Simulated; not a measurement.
# Ni2F8W2, PBE +U: a self-consistent calculation at fixed positions

Program: an electronic-structure code (development build), plane waves with its own PAW datasets. The cell is a known structure type with other elements put in, then strained and with its atoms displaced. It was generated, and needn't be a real material.

## Input

Lengths are in Å, energies in eV and positions fractional. Keys for the starting density, mixing and convergence are left out.

```yaml
crystal:
  lattice:
    - [4.853153, 0.062231, -0.091995]
    - [0.076592, 5.894749, 0.042801]
    - [-0.100859, 0.037067, 5.282819]
  atoms:
    - { symbol: Ni, position: [0.510561, 0.646187, 0.257792] }
    - { symbol: Ni, position: [0.514071, 0.338925, 0.747242] }
    - { symbol: F, position: [0.234819, 0.110567, 0.925406] }
    - { symbol: F, position: [0.807155, 0.13906, 0.628556] }
    - { symbol: F, position: [0.732172, 0.875889, 0.070188] }
    - { symbol: F, position: [0.217396, 0.878615, 0.407671] }
    - { symbol: F, position: [0.260922, 0.37064, 0.407615] }
    - { symbol: F, position: [0.741624, 0.364524, 0.084334] }
    - { symbol: F, position: [0.706556, 0.603003, 0.614709] }
    - { symbol: F, position: [0.226469, 0.63755, 0.896799] }
    - { symbol: W, position: [0.990941, 0.206855, 0.231008] }
    - { symbol: W, position: [0.988515, 0.819092, 0.743508] }
kpoints:
  mp_grid: { grid: [4, 3, 4], shift: [0.0, 0.0, 0.0] }
magnetization:
  spin_polarized: true
scf:
  occupations: { method: fermi_dirac }
hamiltonian:
  pseudopotentials: { kind: paw }
  xc: pbe
  hubbard:
    projectors: all-electron-ortho-atomic
    sites:
      - { species: Ni, l: d, u_eff: 2.19 }
      - { species: W, l: d, u_eff: 3.73 }
basis:
  ecutwfc: 420
```

## Result

- Free energy: -38900.2478 eV per cell, -3241.6873 eV per atom (its zero depends on the PAW datasets)
- Energy extrapolated to zero smearing: -38900.2129 eV per cell
- Valence electrons: 120
- k-points at the start of the run: 26
- Spin: collinear
- Total spin moment of the cell: about 4.0 μB

Electrons near each atom are the smooth valence density's integral over a sphere (radii in Å: Ni 1.38, F 0.96, W 1.40). The spheres may overlap, only waves up to 11 Å⁻¹ are summed, and the values aren't ionic charges. The spin moments are the program's own, from other spheres that don't overlap.

| Atom | Electrons | Spin moment, μB |
|---|---|---|
| Ni 1 | 17.37 | -0.95 |
| Ni 2 | 17.59 | -1.00 |
| F 3 | 6.73 | 0.02 |
| F 4 | 6.76 | 0.03 |
| F 5 | 6.71 | 0.02 |
| F 6 | 6.72 | 0.03 |
| F 7 | 6.81 | 0.04 |
| F 8 | 7.02 | 0.08 |
| F 9 | 6.79 | 0.02 |
| F 10 | 6.92 | 0.10 |
| W 11 | 13.29 | 0.85 |
| W 12 | 12.98 | 0.94 |

Long-wave Fourier components of the smooth valence density, as its integral over the cell times exp(-iG·r), in electrons:

| h k l | d, Å | Re | Im |
|---|---|---|---|
| 0 1 0 | 5.893 | -10.5 | -2.27 |
| 0 0 1 | 5.279 | 1.95 | 2.73 |
| 1 0 0 | 4.849 | -8.97 | 3.33 |
| 0 1 1 | 3.962 | 9.86 | 1.00 |
| 0 1 -1 | 3.903 | -4.08 | -2.91 |
| 1 1 0 | 3.793 | 28.2 | -3.58 |
| 1 -1 0 | 3.697 | 24.4 | -1.27 |
| 1 0 -1 | 3.642 | 4.04 | 0.80 |
| 1 0 1 | 3.505 | -1.92 | 3.28 |
| 1 1 -1 | 3.111 | 31.8 | -2.90 |
| 1 -1 -1 | 3.085 | -38.0 | 1.64 |
| 1 1 1 | 3.051 | -37.6 | 3.85 |
| 1 -1 1 | 2.975 | 30.1 | -0.66 |
| 0 2 0 | 2.946 | -20.3 | 1.28 |

This state isn't known to be the ground state.
